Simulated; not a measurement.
# Cr2V4O8, r2SCAN: a self-consistent calculation at fixed positions

Program: an electronic-structure code (development build), plane waves with its own PAW datasets. The cell is a known structure type with other elements put in, at an estimated volume. It was generated, and needn't be a real material.

## Input

Lengths are in Å, energies in eV and positions fractional. Keys for the starting density, mixing and convergence are left out.

```yaml
crystal:
  lattice:
    - [0.0, 4.18636016, 4.18636016]
    - [4.18636016, 0.0, 4.18636016]
    - [4.18636016, 4.18636016, 0.0]
  atoms:
    - { symbol: Cr, position: [0.125, 0.125, 0.125] }
    - { symbol: Cr, position: [0.875, 0.875, 0.875] }
    - { symbol: V, position: [0.5, 0.5, 0.5] }
    - { symbol: V, position: [0.0, 0.5, 0.5] }
    - { symbol: V, position: [0.5, 0.5, 0.0] }
    - { symbol: V, position: [0.5, 0.0, 0.5] }
    - { symbol: O, position: [0.2616, 0.2616, 0.2616] }
    - { symbol: O, position: [0.2848, 0.7384, 0.7384] }
    - { symbol: O, position: [0.2616, 0.2616, 0.7152] }
    - { symbol: O, position: [0.7384, 0.2848, 0.7384] }
    - { symbol: O, position: [0.7152, 0.2616, 0.2616] }
    - { symbol: O, position: [0.7384, 0.7384, 0.7384] }
    - { symbol: O, position: [0.2616, 0.7152, 0.2616] }
    - { symbol: O, position: [0.7384, 0.7384, 0.2848] }
kpoints:
  mp_grid: { grid: [4, 4, 4], shift: [0.0, 0.0, 0.0] }
magnetization:
  spin_polarized: false
scf:
  occupations: { method: fermi_dirac, width: 0.0257 }
  lower_state_search: "off"
hamiltonian:
  pseudopotentials: { kind: paw }
  xc: r2scan
basis:
  ecutwfc: 500
```

## Result

- Free energy: -22987.5105 eV per cell, -1641.9650 eV per atom (its zero depends on the PAW datasets)
- Energy extrapolated to zero smearing: -22987.4904 eV per cell
- Valence electrons: 128
- k-points at the start of the run: 8
- Spin: not polarised

Electrons near each atom are the smooth valence density's integral over a sphere (radii in Å: Cr 1.40, V 1.40, O 0.95). The spheres may overlap, only waves up to 11 Å⁻¹ are summed, and the values aren't ionic charges.

| Atom | Electrons |
|---|---|
| Cr 1 | 13.66 |
| Cr 2 | 13.66 |
| V 3 | 12.99 |
| V 4 | 12.99 |
| V 5 | 12.99 |
| V 6 | 12.99 |
| O 7 | 5.81 |
| O 8 | 5.81 |
| O 9 | 5.81 |
| O 10 | 5.81 |
| O 11 | 5.81 |
| O 12 | 5.81 |
| O 13 | 5.81 |
| O 14 | 5.81 |

Long-wave Fourier components of the smooth valence density, as its integral over the cell times exp(-iG·r), in electrons:

| h k l | d, Å | Re | Im |
|---|---|---|---|
| 0 0 1 | 4.834 | -9.43 | 0.00 |
| 0 1 0 | 4.834 | -9.43 | 0.00 |
| 1 0 0 | 4.834 | -9.43 | 0.00 |
| 1 1 1 | 4.834 | 9.43 | 0.00 |
| 0 1 -1 | 2.960 | 19.3 | 0.00 |
| 1 0 -1 | 2.960 | 19.3 | 0.00 |
| 1 1 2 | 2.960 | -19.3 | 0.00 |
| 1 2 1 | 2.960 | -19.3 | 0.00 |
| 1 -1 0 | 2.960 | 19.3 | 0.00 |
| 2 1 1 | 2.960 | -19.3 | 0.00 |
| 0 1 2 | 2.525 | -25.1 | 0.00 |
| 0 2 1 | 2.525 | -25.1 | 0.00 |
| 1 0 2 | 2.525 | -25.1 | 0.00 |
| 1 1 -1 | 2.525 | 25.1 | 0.00 |

This state isn't known to be the ground state.
